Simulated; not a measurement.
# Hg4Sb6I2, PBE: a self-consistent calculation at fixed positions

Program: an electronic-structure code (development build), plane waves with its own PAW datasets. The cell is a known structure type with other elements put in, at an estimated volume. It was generated, and needn't be a real material.

## Input

Lengths are in Å, energies in eV and positions fractional. Keys for the starting density, mixing and convergence are left out.

```yaml
crystal:
  lattice:
    - [4.441668, 5.051371, 0.0]
    - [4.441668, -5.051371, 0.0]
    - [1.547529, 0.0, -8.229428]
  atoms:
    - { symbol: Hg, position: [0.3895, 0.1007, 0.71] }
    - { symbol: Hg, position: [0.8993, 0.6105, 0.79] }
    - { symbol: Hg, position: [0.6105, 0.8993, 0.29] }
    - { symbol: Hg, position: [0.1007, 0.3895, 0.21] }
    - { symbol: Sb, position: [0.1715, 0.0771, 0.0307] }
    - { symbol: Sb, position: [0.9229, 0.8285, 0.4693] }
    - { symbol: Sb, position: [0.8285, 0.9229, 0.9693] }
    - { symbol: Sb, position: [0.0771, 0.1715, 0.5307] }
    - { symbol: Sb, position: [0.7905, 0.2095, 0.75] }
    - { symbol: Sb, position: [0.2095, 0.7905, 0.25] }
    - { symbol: I, position: [0.3736, 0.6264, 0.75] }
    - { symbol: I, position: [0.6264, 0.3736, 0.25] }
kpoints:
  mp_grid: { grid: [3, 3, 3], shift: [0.0, 0.0, 0.5] }
magnetization:
  spin_polarized: false
scf:
  occupations: { method: fermi_dirac }
  lower_state_search: "off"
hamiltonian:
  pseudopotentials: { kind: paw }
  xc: pbe
basis:
  ecutwfc: 420
```

## Result

- Free energy: -109184.6109 eV per cell, -9098.7176 eV per atom (its zero depends on the PAW datasets)
- Energy extrapolated to zero smearing: -109184.6051 eV per cell
- Valence electrons: 204
- k-points at the start of the run: 10
- Spin: not polarised

Electrons near each atom are the smooth valence density's integral over a sphere (radii in Å: Hg 1.40, Sb 1.40, I 1.40). The spheres may overlap, only waves up to 11 Å⁻¹ are summed, and the values aren't ionic charges.

| Atom | Electrons |
|---|---|
| Hg 1 | 18.58 |
| Hg 2 | 18.58 |
| Hg 3 | 18.58 |
| Hg 4 | 18.58 |
| Sb 5 | 13.35 |
| Sb 6 | 13.35 |
| Sb 7 | 13.35 |
| Sb 8 | 13.35 |
| Sb 9 | 13.35 |
| Sb 10 | 13.35 |
| I 11 | 15.06 |
| I 12 | 15.06 |

Long-wave Fourier components of the smooth valence density, as its integral over the cell times exp(-iG·r), in electrons:

| h k l | d, Å | Re | Im |
|---|---|---|---|
| 1 0 0 | 6.606 | 22.4 | 0.00 |
| 0 1 0 | 6.606 | 22.4 | 0.00 |
| 0 1 1 | 5.544 | 0.61 | 0.00 |
| 1 0 1 | 5.544 | -0.61 | 0.00 |
| 1 -1 0 | 5.051 | 2.45 | 0.00 |
| 0 1 -1 | 4.832 | -7.03 | 0.00 |
| 1 0 -1 | 4.832 | 7.03 | 0.00 |
| 1 1 0 | 4.365 | -13.7 | 0.00 |
| 1 -1 1 | 4.305 | 17.2 | 0.00 |
| 1 -1 -1 | 4.305 | -17.2 | 0.00 |
| 0 0 2 | 4.115 | -60.1 | 0.00 |
| 1 0 2 | 3.735 | 8.84 | 0.00 |
| 0 1 2 | 3.735 | 8.84 | 0.00 |
| 1 1 2 | 3.316 | -9.62 | 0.00 |

This state isn't known to be the ground state.
